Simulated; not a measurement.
# CrNaSe2, PBEsol with spin-orbit coupling: a self-consistent calculation at fixed positions

Program: an electronic-structure code (development build), plane waves with its own PAW datasets. The cell is a known structure type with other elements put in, then strained and with its atoms displaced. It was generated, and needn't be a real material.

## Input

Lengths are in Å, energies in eV and positions fractional. Keys for the starting density, mixing and convergence are left out.

```yaml
crystal:
  lattice:
    - [-0.002104, -1.972744, 3.262319]
    - [0.956542, -3.623062, 0.036595]
    - [7.282024, 0.012861, 0.002995]
  atoms:
    - { symbol: Cr, position: [0.050029, 0.930419, 0.98173], spin: 3, spin_axis: [1.0, 0.00177, 0.00041] }
    - { symbol: Na, position: [0.532389, 0.952312, 0.476993] }
    - { symbol: Se, position: [0.310632, 0.453058, 0.79388] }
    - { symbol: Se, position: [0.652374, 0.562872, 0.198907] }
kpoints:
  mp_grid: { grid: [6, 6, 3], shift: [0.5, 0.0, 0.5] }
magnetization:
  noncollinear: true
  spin_orbit: true
scf:
  occupations: { method: cold, width: 0.0158 }
hamiltonian:
  pseudopotentials: { kind: paw_fr }
  xc: pbesol
basis:
  ecutwfc: 420
```

## Result

- Free energy: -15676.3086 eV per cell, -3919.0772 eV per atom (its zero depends on the PAW datasets)
- Energy extrapolated to zero smearing: -15676.3086 eV per cell
- Valence electrons: 55
- k-points at the start of the run: 108
- Spin: spinor wavefunctions
- Total spin moment of the cell: about (1.7, 2.3, -1.1) μB

Electrons near each atom are the smooth valence density's integral over a sphere (radii in Å: Cr 1.40, Na 1.40, Se 1.40). The spheres may overlap, only waves up to 11 Å⁻¹ are summed, and the values aren't ionic charges. The spin moments are the program's own, under a smooth weight round each atom that overlaps its neighbours', so an atom can show some of a neighbour's spin and they needn't add up to the total.

| Atom | Electrons | Spin moment (x, y, z), μB |
|---|---|---|
| Cr 1 | 13.27 | 1.49, 2.04, -0.94 |
| Na 2 | 8.30 | 0.00, 0.00, 0.00 |
| Se 3 | 15.14 | -0.01, -0.02, 0.01 |
| Se 4 | 15.14 | -0.01, -0.01, 0.00 |

Long-wave Fourier components of the smooth valence density, as the integral over the cell of the density times exp(-iG·r), in electrons:

| h k l | d, Å | Re | Im |
|---|---|---|---|
| 0 0 1 | 6.958 | 13.2 | 0.44 |
| 0 0 2 | 3.479 | -3.11 | 3.43 |
| 1 1 0 | 3.243 | 6.41 | 0.77 |
| 1 0 0 | 3.243 | -8.27 | -2.91 |
| 0 1 1 | 3.189 | 3.16 | 2.12 |
| 1 0 -1 | 3.132 | -6.84 | -8.44 |
| 1 1 1 | 3.130 | -4.23 | 2.09 |
| 0 1 0 | 3.083 | -5.85 | 7.11 |
| 1 1 -1 | 2.780 | 35.7 | 0.64 |
| 1 0 1 | 2.778 | 29.4 | -0.13 |
| 0 1 2 | 2.744 | 32.0 | 8.93 |
| 1 0 -2 | 2.582 | -0.22 | -1.60 |
| 1 1 2 | 2.579 | -11.1 | -0.91 |
| 0 1 -1 | 2.553 | -9.82 | 2.58 |

This state isn't known to be the ground state.
